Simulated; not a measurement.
# O6Li2Yb2, PBE +U: a self-consistent calculation at fixed positions

Program: an electronic-structure code (development build), plane waves with its own PAW datasets. The cell is a known structure type with other elements put in, at an estimated volume. It was generated, and needn't be a real material.

## Input

Lengths are in Å, energies in eV and positions fractional. Keys for the starting density, mixing and convergence are left out.

```yaml
crystal:
  lattice:
    - [2.6816623, 4.6447691, 0.0]
    - [-2.6816623, 4.6447691, 0.0]
    - [0.0, -3.09651273, 4.81836968]
  atoms:
    - { symbol: O, position: [0.12973, 0.38053, 0.24999] }
    - { symbol: O, position: [0.73973, 0.12973, 0.24999] }
    - { symbol: O, position: [0.38053, 0.73973, 0.24999] }
    - { symbol: O, position: [0.23973, 0.88053, 0.74999] }
    - { symbol: O, position: [0.88053, 0.62973, 0.74999] }
    - { symbol: O, position: [0.62973, 0.23973, 0.74999] }
    - { symbol: Li, position: [0.3014, 0.3014, 0.9042] }
    - { symbol: Li, position: [0.8014, 0.8014, 0.4042] }
    - { symbol: Yb, position: [0.0198, 0.0198, 0.0594], spin: 1.0 }
    - { symbol: Yb, position: [0.5198, 0.5198, 0.5594], spin: 1.0 }
kpoints:
  mp_grid: { grid: [4, 4, 4], shift: [0.0, 0.0, 0.5] }
magnetization:
  spin_polarized: true
scf:
  occupations: { method: fermi_dirac }
hamiltonian:
  pseudopotentials: { kind: paw }
  xc: pbe
  hubbard:
    projectors: all-electron-ortho-atomic
    sites: [{ species: Yb, l: f, u_eff: 7.24 }]
basis:
  ecutwfc: 420
```

## Result

- Free energy: -31402.2414 eV per cell, -3140.2241 eV per atom (its zero depends on the PAW datasets)
- Energy extrapolated to zero smearing: -31402.1141 eV per cell
- Valence electrons: 90
- k-points at the start of the run: 10
- Spin: collinear
- Total spin moment of the cell: about -2.0 μB

Electrons near each atom are the smooth valence density's integral over a sphere (radii in Å: O 0.95, Li 1.40, Yb 1.40). The spheres may overlap, only waves up to 11 Å⁻¹ are summed, and the values aren't ionic charges. The spin moments are the program's own, from other spheres that don't overlap.

| Atom | Electrons | Spin moment, μB |
|---|---|---|
| O 1 | 5.61 | -0.56 |
| O 2 | 5.61 | -0.56 |
| O 3 | 5.61 | -0.56 |
| O 4 | 5.61 | -0.56 |
| O 5 | 5.61 | -0.56 |
| O 6 | 5.61 | -0.56 |
| Li 7 | 2.90 | 0.00 |
| Li 8 | 2.90 | 0.00 |
| Yb 9 | 22.86 | 0.87 |
| Yb 10 | 22.86 | 0.87 |

Long-wave Fourier components of the smooth valence density, as its integral over the cell times exp(-iG·r), in electrons:

| h k l | d, Å | Re | Im |
|---|---|---|---|
| 0 1 -1 | 3.908 | 36.9 | 5.48 |
| 1 0 -1 | 3.908 | 36.9 | 5.48 |
| 1 1 0 | 3.908 | 36.9 | -5.48 |
| 0 1 1 | 2.852 | 25.2 | -17.6 |
| 1 0 1 | 2.852 | 25.2 | -17.6 |
| 1 1 -2 | 2.852 | 25.2 | 17.6 |
| 1 -1 0 | 2.682 | 22.2 | 0.00 |
| 1 2 -1 | 2.682 | 22.2 | 0.00 |
| 2 1 -1 | 2.682 | 22.2 | 0.00 |
| 0 0 2 | 2.409 | -0.67 | -15.9 |
| 1 -1 1 | 2.343 | 17.5 | 0.00 |
| 1 -1 -1 | 2.343 | -17.5 | 0.00 |
| 1 2 0 | 2.343 | 17.5 | 0.00 |
| 1 2 -2 | 2.343 | -17.5 | 0.00 |

This state isn't known to be the ground state.
